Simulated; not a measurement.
# K4ZnP2, BLYP: a self-consistent calculation at fixed positions

Program: an electronic-structure code (development build), plane waves with its own PAW datasets. The cell is a known structure type with other elements put in, at an estimated volume. It was generated, and needn't be a real material.

## Input

Lengths are in Å, energies in eV and positions fractional. Keys for the starting density, mixing and convergence are left out.

```yaml
crystal:
  lattice:
    - [5.63147, 0.0, 0.0]
    - [2.815343, 4.877674, 0.0]
    - [2.815608, 1.625891, 8.766304]
  atoms:
    - { symbol: K, position: [0.7912, 0.7912, 0.6264] }
    - { symbol: K, position: [0.2088, 0.2088, 0.3736] }
    - { symbol: K, position: [0.61521, 0.61521, 0.15437] }
    - { symbol: K, position: [0.38479, 0.38479, 0.84563] }
    - { symbol: Zn, position: [0.0, 0.0, 0.0] }
    - { symbol: P, position: [0.91465, 0.91465, 0.25605] }
    - { symbol: P, position: [0.08535, 0.08535, 0.74395] }
kpoints:
  mp_grid: { grid: [4, 4, 2], shift: [0.0, 0.0, 0.0] }
magnetization:
  spin_polarized: false
scf:
  occupations: { method: fermi_dirac }
  lower_state_search: "off"
hamiltonian:
  pseudopotentials: { kind: paw }
  xc: blyp
basis:
  ecutwfc: 420
```

## Result

- Free energy: -11025.6852 eV per cell, -1575.0979 eV per atom (its zero depends on the PAW datasets)
- Energy extrapolated to zero smearing: -11025.6842 eV per cell
- Valence electrons: 58
- k-points at the start of the run: 20
- Spin: not polarised

Electrons near each atom are the smooth valence density's integral over a sphere (radii in Å: K 1.40, Zn 1.40, P 1.39). The spheres may overlap, only waves up to 11 Å⁻¹ are summed, and the values aren't ionic charges.

| Atom | Electrons |
|---|---|
| K 1 | 7.83 |
| K 2 | 7.83 |
| K 3 | 7.85 |
| K 4 | 7.85 |
| Zn 5 | 11.43 |
| P 6 | 4.42 |
| P 7 | 4.42 |

Long-wave Fourier components of the smooth valence density, as its integral over the cell times exp(-iG·r), in electrons:

| h k l | d, Å | Re | Im |
|---|---|---|---|
| 0 0 1 | 8.766 | 8.82 | 0.00 |
| 0 1 0 | 4.796 | 9.85 | 0.00 |
| 1 0 0 | 4.796 | 9.85 | 0.00 |
| 1 1 1 | 4.795 | 9.85 | 0.00 |
| 0 1 1 | 4.573 | 3.45 | 0.00 |
| 1 0 1 | 4.573 | 3.45 | 0.00 |
| 1 1 0 | 4.573 | 3.45 | 0.00 |
| 0 0 2 | 4.383 | -2.04 | 0.00 |
| 0 1 -1 | 3.917 | 0.64 | 0.00 |
| 1 0 -1 | 3.917 | 0.64 | 0.00 |
| 1 1 2 | 3.917 | 0.64 | 0.00 |
| 0 1 2 | 3.576 | 26.1 | 0.00 |
| 1 0 2 | 3.576 | 26.1 | 0.00 |
| 1 1 -1 | 3.576 | 26.1 | 0.00 |

This state isn't known to be the ground state.
